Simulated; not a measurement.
# V2Rb2Br6, r2SCAN: a self-consistent calculation at fixed positions

Program: an electronic-structure code (development build), plane waves with its own PAW datasets. The cell is strained, with displaced atoms. It was generated, and needn't be a real material.

## Input

Lengths are in Å, energies in eV and positions fractional. Keys for the starting density, mixing and convergence are left out.

```yaml
crystal:
  lattice:
    - [7.126939, -0.112926, -0.105168]
    - [-3.661266, 6.34009, 0.006348]
    - [-0.089154, -0.04526, 6.104736]
  atoms:
    - { symbol: V, position: [0.963996, 0.010946, 0.011216] }
    - { symbol: V, position: [0.005923, 0.018705, 0.515076] }
    - { symbol: Rb, position: [0.33035, 0.662553, 0.732647] }
    - { symbol: Rb, position: [0.677067, 0.30826, 0.308453] }
    - { symbol: Br, position: [0.208255, 0.37853, 0.220772] }
    - { symbol: Br, position: [0.833399, 0.168084, 0.739091] }
    - { symbol: Br, position: [0.669592, 0.807136, 0.250856] }
    - { symbol: Br, position: [0.840559, 0.698132, 0.711839] }
    - { symbol: Br, position: [0.182963, 0.837382, 0.270676] }
    - { symbol: Br, position: [0.315158, 0.167701, 0.746327] }
kpoints:
  mp_grid: { grid: [3, 3, 3], shift: [0.5, 0.5, 0.5] }
magnetization:
  spin_polarized: false
scf:
  occupations: { method: fermi_dirac, width: 0.0849 }
  lower_state_search: "off"
hamiltonian:
  pseudopotentials: { kind: paw }
  xc: r2scan
basis:
  ecutwfc: 500
```

## Result

- Free energy: -29157.9570 eV per cell, -2915.7957 eV per atom (its zero depends on the PAW datasets)
- Energy extrapolated to zero smearing: -29157.7583 eV per cell
- Valence electrons: 86
- k-points at the start of the run: 14
- Spin: not polarised

Electrons near each atom are the smooth valence density's integral over a sphere (radii in Å: V 1.40, Rb 1.40, Br 1.40). The spheres may overlap, only waves up to 11 Å⁻¹ are summed, and the values aren't ionic charges.

| Atom | Electrons |
|---|---|
| V 1 | 12.05 |
| V 2 | 12.28 |
| Rb 3 | 7.45 |
| Rb 4 | 7.46 |
| Br 5 | 6.14 |
| Br 6 | 6.27 |
| Br 7 | 6.24 |
| Br 8 | 6.25 |
| Br 9 | 6.14 |
| Br 10 | 6.25 |

Long-wave Fourier components of the smooth valence density, as its integral over the cell times exp(-iG·r), in electrons:

| h k l | d, Å | Re | Im |
|---|---|---|---|
| 1 -1 0 | 6.282 | 21.4 | 5.75 |
| 0 1 0 | 6.281 | 21.2 | -0.92 |
| 1 0 0 | 6.113 | 20.6 | 0.98 |
| 0 0 1 | 6.102 | -4.93 | 0.60 |
| 1 -1 -1 | 4.418 | 3.63 | 3.27 |
| 0 1 -1 | 4.411 | 1.60 | -1.41 |
| 1 0 -1 | 4.392 | -1.87 | -2.01 |
| 0 1 1 | 4.343 | -0.91 | 1.66 |
| 1 -1 1 | 4.337 | -0.57 | 6.91 |
| 1 0 1 | 4.249 | 2.44 | 1.81 |
| 1 -2 0 | 3.661 | 20.2 | -0.04 |
| 2 -1 0 | 3.561 | 19.6 | 3.79 |
| 1 1 0 | 3.561 | 21.4 | 2.18 |
| 1 -2 -1 | 3.142 | 0.75 | 1.00 |

This state isn't known to be the ground state.
